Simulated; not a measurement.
# Cd2Rh4O8, a composed functional: a self-consistent calculation at fixed positions

Program: an electronic-structure code (development build), plane waves with its own PAW datasets. The cell matches entry 4329525 of the Crystallography Open Database, at 0.984 times its volume per atom.

## Input

Lengths are in Å, energies in eV and positions fractional. Keys for the starting density, mixing and convergence are left out.

```yaml
crystal:
  lattice:
    - [0.0, 4.33755, 4.33755]
    - [4.33755, 0.0, 4.33755]
    - [4.33755, 4.33755, 0.0]
  atoms:
    - { symbol: Cd, position: [0.0, 0.0, 0.0] }
    - { symbol: Cd, position: [0.25, 0.25, 0.25] }
    - { symbol: Rh, position: [0.625, 0.625, 0.625] }
    - { symbol: Rh, position: [0.125, 0.625, 0.625] }
    - { symbol: Rh, position: [0.625, 0.625, 0.125] }
    - { symbol: Rh, position: [0.625, 0.125, 0.625] }
    - { symbol: O, position: [0.3912, 0.3912, 0.3912] }
    - { symbol: O, position: [0.4236, 0.8588, 0.8588] }
    - { symbol: O, position: [0.3912, 0.3912, 0.8264] }
    - { symbol: O, position: [0.8588, 0.4236, 0.8588] }
    - { symbol: O, position: [0.8264, 0.3912, 0.3912] }
    - { symbol: O, position: [0.8588, 0.8588, 0.8588] }
    - { symbol: O, position: [0.3912, 0.8264, 0.3912] }
    - { symbol: O, position: [0.8588, 0.8588, 0.4236] }
kpoints:
  mp_grid: { grid: [4, 4, 4], shift: [0.0, 0.0, 0.0] }
magnetization:
  spin_polarized: false
scf:
  occupations: { method: gaussian, width: 0.242 }
  lower_state_search: "off"
hamiltonian:
  pseudopotentials: { kind: paw }
  xc: { exchange: rpw86, correlation: pbe }
basis:
  ecutwfc: 420
```

## Result

- Free energy: -46967.0851 eV per cell, -3354.7918 eV per atom (its zero depends on the PAW datasets)
- Energy extrapolated to zero smearing: -46967.0848 eV per cell
- Valence electrons: 156
- k-points at the start of the run: 8
- Spin: not polarised

Electrons near each atom are the smooth valence density's integral over a sphere (radii in Å: Cd 1.40, Rh 1.40, O 0.95). The spheres may overlap, only waves up to 11 Å⁻¹ are summed, and the values aren't ionic charges.

| Atom | Electrons |
|---|---|
| Cd 1 | 18.96 |
| Cd 2 | 18.96 |
| Rh 3 | 16.73 |
| Rh 4 | 16.73 |
| Rh 5 | 16.73 |
| Rh 6 | 16.73 |
| O 7 | 5.73 |
| O 8 | 5.73 |
| O 9 | 5.73 |
| O 10 | 5.73 |
| O 11 | 5.73 |
| O 12 | 5.73 |
| O 13 | 5.73 |
| O 14 | 5.73 |

Long-wave Fourier components of the smooth valence density, as its integral over the cell times exp(-iG·r), in electrons:

| h k l | d, Å | Re | Im |
|---|---|---|---|
| 0 0 1 | 5.009 | -7.57 | 7.57 |
| 0 1 0 | 5.009 | -7.57 | 7.57 |
| 1 0 0 | 5.009 | -7.57 | 7.57 |
| 1 1 1 | 5.009 | -7.57 | -7.57 |
| 0 1 -1 | 3.067 | 28.7 | 0.00 |
| 1 0 -1 | 3.067 | 28.7 | 0.00 |
| 1 1 2 | 3.067 | 28.7 | 0.00 |
| 1 2 1 | 3.067 | 28.7 | 0.00 |
| 1 -1 0 | 3.067 | 28.7 | 0.00 |
| 2 1 1 | 3.067 | 28.7 | 0.00 |
| 0 1 2 | 2.616 | 24.3 | 24.3 |
| 0 2 1 | 2.616 | 24.3 | 24.3 |
| 1 0 2 | 2.616 | 24.3 | 24.3 |
| 1 1 -1 | 2.616 | 24.3 | -24.3 |

This state isn't known to be the ground state.
